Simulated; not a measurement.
# Co2, PBE with spin-orbit coupling: a self-consistent calculation at fixed positions

Program: an electronic-structure code (development build), plane waves with its own PAW datasets. The cell is a known structure type with other elements put in, at an estimated volume. It was generated, and needn't be a real material.

## Input

Lengths are in Å, energies in eV and positions fractional. Keys for the starting density, mixing and convergence are left out.

```yaml
crystal:
  lattice:
    - [2.43262579, 0.0, 0.0]
    - [-1.2163129, 2.10671574, 0.0]
    - [0.0, 0.0, 3.94085379]
  atoms:
    - { symbol: Co, position: [0.333333333, 0.666666667, 0.25], spin: 2.91, spin_axis: [-0.74381, -0.63814, -0.19879] }
    - { symbol: Co, position: [0.666666667, 0.333333333, 0.75], spin: 2.91, spin_axis: [-0.01886, -0.8983, 0.43898] }
kpoints:
  mp_grid: { grid: [8, 8, 5], shift: [0.0, 0.0, 0.5] }
magnetization:
  noncollinear: true
  spin_orbit: true
scf:
  occupations: { method: fermi_dirac, width: 0.0764 }
hamiltonian:
  pseudopotentials: { kind: paw_fr }
  xc: pbe
basis:
  ecutwfc: 420
```

## Result

The moments were held by a constraint that the input above leaves out: spin_locking {"lock_directions": true}.

- Free energy: -10252.6001 eV per cell, -5126.3001 eV per atom (its zero depends on the PAW datasets)
- Energy extrapolated to zero smearing: -10252.5719 eV per cell
- Valence electrons: 34
- k-points at the start of the run: 320
- Spin: spinor wavefunctions
- Total spin moment of the cell: about (-1.1, -2.3, 0.4) μB

Electrons near each atom are the smooth valence density's integral over a sphere (radii in Å: Co 1.39). The spheres may overlap, only waves up to 11 Å⁻¹ are summed, and the values aren't ionic charges. The spin moments are the program's own, under a smooth weight round each atom that overlaps its neighbours', so an atom can show some of a neighbour's spin and they needn't add up to the total.

| Atom | Electrons | Spin moment (x, y, z), μB |
|---|---|---|
| Co 1 | 17.33 | -1.12, -0.98, -0.29 |
| Co 2 | 17.33 | -0.04, -1.37, 0.66 |

Long-wave Fourier components of the smooth valence density, as its integral over the cell times exp(-iG·r), in electrons:

| h k l | d, Å | Re | Im |
|---|---|---|---|
| 0 1 0 | 2.107 | -9.94 | 0.00 |
| 1 -1 0 | 2.107 | -9.94 | 0.00 |
| 1 0 0 | 2.107 | -9.94 | 0.00 |
| 0 0 2 | 1.970 | -18.8 | 0.00 |
| 0 1 1 | 1.858 | 15.4 | 0.00 |
| 0 1 -1 | 1.858 | -15.4 | 0.00 |
| 1 -1 1 | 1.858 | 15.4 | 0.00 |
| 1 -1 -1 | 1.858 | -15.4 | 0.00 |
| 1 0 1 | 1.858 | -15.4 | 0.00 |
| 1 0 -1 | 1.858 | 15.4 | 0.00 |
| 0 1 2 | 1.439 | 6.70 | 0.00 |
| 0 1 -2 | 1.439 | 6.70 | 0.00 |
| 1 -1 2 | 1.439 | 6.70 | 0.00 |
| 1 -1 -2 | 1.439 | 6.70 | 0.00 |
